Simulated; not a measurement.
# Br4Ru, r2SCAN: a self-consistent calculation at fixed positions

Program: an electronic-structure code (development build), plane waves with its own PAW datasets. The cell is a known structure type with other elements put in, at an estimated volume. It was generated, and needn't be a real material.

## Input

Lengths are in Å, energies in eV and positions fractional. Keys for the starting density, mixing and convergence are left out.

```yaml
crystal:
  lattice:
    - [4.207431, 4.418094, 0.0]
    - [4.207431, -4.418094, 0.0]
    - [0.0, 0.0, -3.778144]
  atoms:
    - { symbol: Br, position: [0.1894, 0.8106, 0.5] }
    - { symbol: Br, position: [0.8106, 0.1894, 0.5] }
    - { symbol: Ru, position: [0.0, 0.0, 0.0] }
    - { symbol: Br, position: [0.2852, 0.2852, 0.0] }
    - { symbol: Br, position: [0.7148, 0.7148, 0.0] }
kpoints:
  mp_grid: { grid: [3, 3, 5], shift: [0.0, 0.0, 0.0] }
magnetization:
  spin_polarized: false
scf:
  occupations: { method: cold, width: 0.0316 }
  lower_state_search: "off"
hamiltonian:
  pseudopotentials: { kind: paw }
  xc: r2scan
basis:
  ecutwfc: 500
```

## Result

- Free energy: -17063.5550 eV per cell, -3412.7110 eV per atom (its zero depends on the PAW datasets)
- Energy extrapolated to zero smearing: -17063.5557 eV per cell
- Valence electrons: 44
- k-points at the start of the run: 12
- Spin: not polarised

Electrons near each atom are the smooth valence density's integral over a sphere (radii in Å: Br 1.40, Ru 1.40). The spheres may overlap, only waves up to 11 Å⁻¹ are summed, and the values aren't ionic charges.

| Atom | Electrons |
|---|---|
| Br 1 | 6.09 |
| Br 2 | 6.09 |
| Ru 3 | 15.09 |
| Br 4 | 6.06 |
| Br 5 | 6.06 |

Long-wave Fourier components of the smooth valence density, as its integral over the cell times exp(-iG·r), in electrons:

| h k l | d, Å | Re | Im |
|---|---|---|---|
| 0 1 0 | 6.094 | 15.5 | 0.00 |
| 1 0 0 | 6.094 | 15.5 | 0.00 |
| 1 -1 0 | 4.418 | 14.9 | 0.00 |
| 1 1 0 | 4.207 | 12.6 | 0.00 |
| 0 0 1 | 3.778 | 11.2 | 0.00 |
| 0 1 1 | 3.211 | 6.39 | 0.00 |
| 0 1 -1 | 3.211 | 6.39 | 0.00 |
| 1 0 1 | 3.211 | 6.39 | 0.00 |
| 1 0 -1 | 3.211 | 6.39 | 0.00 |
| 0 2 0 | 3.047 | 0.30 | 0.00 |
| 2 0 0 | 3.047 | 0.30 | 0.00 |
| 1 -1 1 | 2.871 | 18.1 | 0.00 |
| 1 -1 -1 | 2.871 | 18.1 | 0.00 |
| 1 1 1 | 2.811 | -0.49 | 0.00 |

This state isn't known to be the ground state.
